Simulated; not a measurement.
# LaSi2Co2, r2SCAN: a self-consistent calculation at fixed positions

Program: an electronic-structure code (development build), plane waves with its own PAW datasets. The cell matches entry 1521864 of the Crystallography Open Database, at 0.998 times its volume per atom.

## Input

Lengths are in Å, energies in eV and positions fractional. Keys for the starting density, mixing and convergence are left out.

```yaml
crystal:
  lattice:
    - [-2.00734878, 2.00734878, 5.03585758]
    - [2.00734878, -2.00734878, 5.03585758]
    - [2.00734878, 2.00734878, -5.03585758]
  atoms:
    - { symbol: La, position: [0.0, 0.0, 0.0] }
    - { symbol: Si, position: [0.38, 0.38, 0.0] }
    - { symbol: Si, position: [0.62, 0.62, 0.0] }
    - { symbol: Co, position: [0.75, 0.25, 0.5] }
    - { symbol: Co, position: [0.25, 0.75, 0.5] }
kpoints:
  mp_grid: { grid: [5, 5, 6], shift: [0.0, 0.0, 0.5] }
magnetization:
  spin_polarized: false
scf:
  occupations: { method: fermi_dirac, width: 0.1373 }
  lower_state_search: "off"
hamiltonian:
  pseudopotentials: { kind: paw }
  xc: r2scan
basis:
  ecutwfc: 500
```

## Result

- Free energy: -17808.7575 eV per cell, -3561.7515 eV per atom (its zero depends on the PAW datasets)
- Energy extrapolated to zero smearing: -17808.6565 eV per cell
- Valence electrons: 53
- k-points at the start of the run: 45
- Spin: not polarised

Electrons near each atom are the smooth valence density's integral over a sphere (radii in Å: La 1.40, Si 1.40, Co 1.39). The spheres may overlap, only waves up to 11 Å⁻¹ are summed, and the values aren't ionic charges.

| Atom | Electrons |
|---|---|
| La 1 | 8.30 |
| Si 2 | 3.69 |
| Si 3 | 3.69 |
| Co 4 | 16.77 |
| Co 5 | 16.77 |

Long-wave Fourier components of the smooth valence density, as its integral over the cell times exp(-iG·r), in electrons:

| h k l | d, Å | Re | Im |
|---|---|---|---|
| 1 1 -1 | 5.036 | -22.6 | 0.00 |
| 0 1 0 | 3.729 | 2.93 | 0.00 |
| 0 1 -1 | 3.729 | 2.93 | 0.00 |
| 1 0 0 | 3.729 | 2.93 | 0.00 |
| 1 0 -1 | 3.729 | 2.93 | 0.00 |
| 0 0 1 | 2.839 | -19.2 | 0.00 |
| 1 -1 0 | 2.839 | -19.2 | 0.00 |
| 2 1 -2 | 2.575 | 3.73 | 0.00 |
| 1 2 -2 | 2.575 | 3.73 | 0.00 |
| 1 2 -1 | 2.575 | 3.73 | 0.00 |
| 2 1 -1 | 2.575 | 3.73 | 0.00 |
| 2 2 -2 | 2.518 | 24.3 | 0.00 |
| 0 2 -1 | 2.473 | 25.2 | 0.00 |
| 1 1 0 | 2.473 | 25.2 | 0.00 |

This state isn't known to be the ground state.
